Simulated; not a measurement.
# Pt4In2La4, a composed functional: a self-consistent calculation at fixed positions

Program: an electronic-structure code (development build), plane waves with its own PAW datasets. The cell is a known structure type with other elements put in, at an estimated volume, with no exact symmetry. It was generated, and needn't be a real material.

## Input

Lengths are in Å, energies in eV and positions fractional. Keys for the starting density, mixing and convergence are left out.

```yaml
crystal:
  lattice:
    - [5.07307513, 3.02203444, -0.06524193]
    - [5.18769829, -3.21852011, 0.08937484]
    - [1.87142651, 0.17248381, -8.0452387]
  atoms:
    - { symbol: Pt, position: [0.348427, 0.968355, 0.037617] }
    - { symbol: Pt, position: [0.997536, 0.741072, 0.514907] }
    - { symbol: Pt, position: [0.726959, 0.932578, 0.03423] }
    - { symbol: Pt, position: [0.01642, 0.243147, 0.524393] }
    - { symbol: In, position: [0.20818, 0.855652, 0.753195] }
    - { symbol: In, position: [0.848713, 0.146982, 0.220022] }
    - { symbol: La, position: [0.527657, 0.215541, 0.691164] }
    - { symbol: La, position: [0.784618, 0.515678, 0.877541] }
    - { symbol: La, position: [0.501713, 0.744443, 0.347235] }
    - { symbol: La, position: [0.161497, 0.530617, 0.158567] }
kpoints:
  mp_grid: { grid: [4, 4, 3], shift: [0.5, 0.5, 0.5] }
magnetization:
  spin_polarized: false
scf:
  occupations: { method: fermi_dirac, width: 0.0235 }
  lower_state_search: "off"
hamiltonian:
  pseudopotentials: { kind: paw }
  xc: { exchange: { b88: 0.17, rpw86: 0.83 }, correlation: pbe }
basis:
  ecutwfc: 420
```

## Result

- Free energy: -86872.8556 eV per cell, -8687.2856 eV per atom (its zero depends on the PAW datasets)
- Energy extrapolated to zero smearing: -86872.8472 eV per cell
- Valence electrons: 142
- k-points at the start of the run: 24
- Spin: not polarised

Electrons near each atom are the smooth valence density's integral over a sphere (radii in Å: Pt 1.40, In 1.40, La 1.40). The spheres may overlap, only waves up to 11 Å⁻¹ are summed, and the values aren't ionic charges.

| Atom | Electrons |
|---|---|
| Pt 1 | 17.50 |
| Pt 2 | 16.86 |
| Pt 3 | 17.59 |
| Pt 4 | 16.87 |
| In 5 | 11.56 |
| In 6 | 11.62 |
| La 7 | 8.19 |
| La 8 | 8.27 |
| La 9 | 8.28 |
| La 10 | 8.26 |

Long-wave Fourier components of the smooth valence density, as its integral over the cell times exp(-iG·r), in electrons:

| h k l | d, Å | Re | Im |
|---|---|---|---|
| 0 0 1 | 8.042 | 4.88 | -3.46 |
| 0 1 0 | 5.405 | 27.9 | 11.7 |
| 1 0 0 | 5.177 | 18.9 | 2.07 |
| 1 1 0 | 4.995 | -0.95 | -5.06 |
| 1 1 1 | 4.751 | -9.82 | 1.56 |
| 1 0 1 | 4.707 | -20.7 | 6.43 |
| 0 1 1 | 4.658 | 18.5 | 3.47 |
| 0 1 -1 | 4.332 | 19.7 | 10.0 |
| 1 0 -1 | 4.069 | -35.0 | 5.58 |
| 0 0 2 | 4.021 | 23.6 | -19.4 |
| 1 1 -1 | 3.870 | -13.3 | -2.86 |
| 1 1 2 | 3.548 | -12.0 | 1.81 |
| 1 0 2 | 3.453 | 8.18 | -2.33 |
| 0 1 2 | 3.354 | 3.23 | -4.82 |

This state isn't known to be the ground state.
